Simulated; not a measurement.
# TmO5, BLYP: a self-consistent calculation at fixed positions

Program: an electronic-structure code (development build), plane waves with its own PAW datasets. The system is an isolated atom, molecule or cluster in a periodic box.

## Input

Lengths are in Å, energies in eV and positions fractional. Keys for the starting density, mixing and convergence are left out.

```yaml
crystal:
  lattice:
    - [12.830554, 0.0, 0.0]
    - [0.0, 12.866869, 0.0]
    - [0.0, 0.0, 12.20791]
  atoms:
    - { symbol: Tm, position: [0.514245987, 0.501932409, 0.470737935], spin: 2 }
    - { symbol: O, position: [0.635124963, 0.566717257, 0.383484869] }
    - { symbol: O, position: [0.364875037, 0.516649764, 0.410532144] }
    - { symbol: O, position: [0.544699099, 0.417451886, 0.616515131] }
    - { symbol: O, position: [0.498074372, 0.636154794, 0.563296216] }
    - { symbol: O, position: [0.531864627, 0.363845206, 0.384997647] }
kpoints:
  mp_grid: { grid: [1, 1, 1], shift: [0.0, 0.0, 0.0] }
magnetization:
  spin_polarized: true
scf:
  occupations: { method: fermi_dirac }
hamiltonian:
  pseudopotentials: { kind: paw }
  xc: blyp
basis:
  ecutwfc: 420
```

## Result

- Free energy: -15767.2669 eV per cell, -2627.8778 eV per atom (its zero depends on the PAW datasets)
- Energy extrapolated to zero smearing: -15767.1415 eV per cell
- Valence electrons: 53
- k-points at the start of the run: 1
- Spin: collinear
- Total spin moment of the cell: about 9.0 μB

Electrons near each atom are the smooth valence density's integral over a sphere (radii in Å: Tm 1.40, O 0.95). The spheres may overlap, only waves up to 11 Å⁻¹ are summed, and the values aren't ionic charges. The spin moments are the program's own, from other spheres that don't overlap.

| Atom | Electrons | Spin moment, μB |
|---|---|---|
| Tm 1 | 21.38 | 2.05 |
| O 2 | 5.28 | 1.19 |
| O 3 | 5.28 | 1.19 |
| O 4 | 5.25 | 1.26 |
| O 5 | 5.27 | 1.24 |
| O 6 | 5.27 | 1.25 |

Long-wave Fourier components of the smooth valence density, as its integral over the cell times exp(-iG·r), in electrons:

| h k l | d, Å | Re | Im |
|---|---|---|---|
| 0 1 0 | 12.867 | -46.3 | 0.37 |
| 1 0 0 | 12.831 | -47.3 | 4.74 |
| 0 0 1 | 12.208 | -45.3 | -8.82 |
| 1 1 0 | 9.085 | 41.5 | -3.20 |
| 1 -1 0 | 9.085 | 40.7 | -4.15 |
| 0 1 1 | 8.856 | 39.2 | 7.08 |
| 0 1 -1 | 8.856 | 40.7 | -9.41 |
| 1 0 1 | 8.844 | 41.5 | 2.84 |
| 1 0 -1 | 8.844 | 40.2 | -9.69 |
| 1 1 1 | 7.288 | -35.1 | -1.77 |
| 1 1 -1 | 7.288 | -37.3 | 8.12 |
| 1 -1 1 | 7.288 | -37.2 | -4.67 |
| 1 -1 -1 | 7.288 | -33.9 | 8.95 |
| 0 2 0 | 6.433 | 30.9 | -1.03 |

This state isn't known to be the ground state.
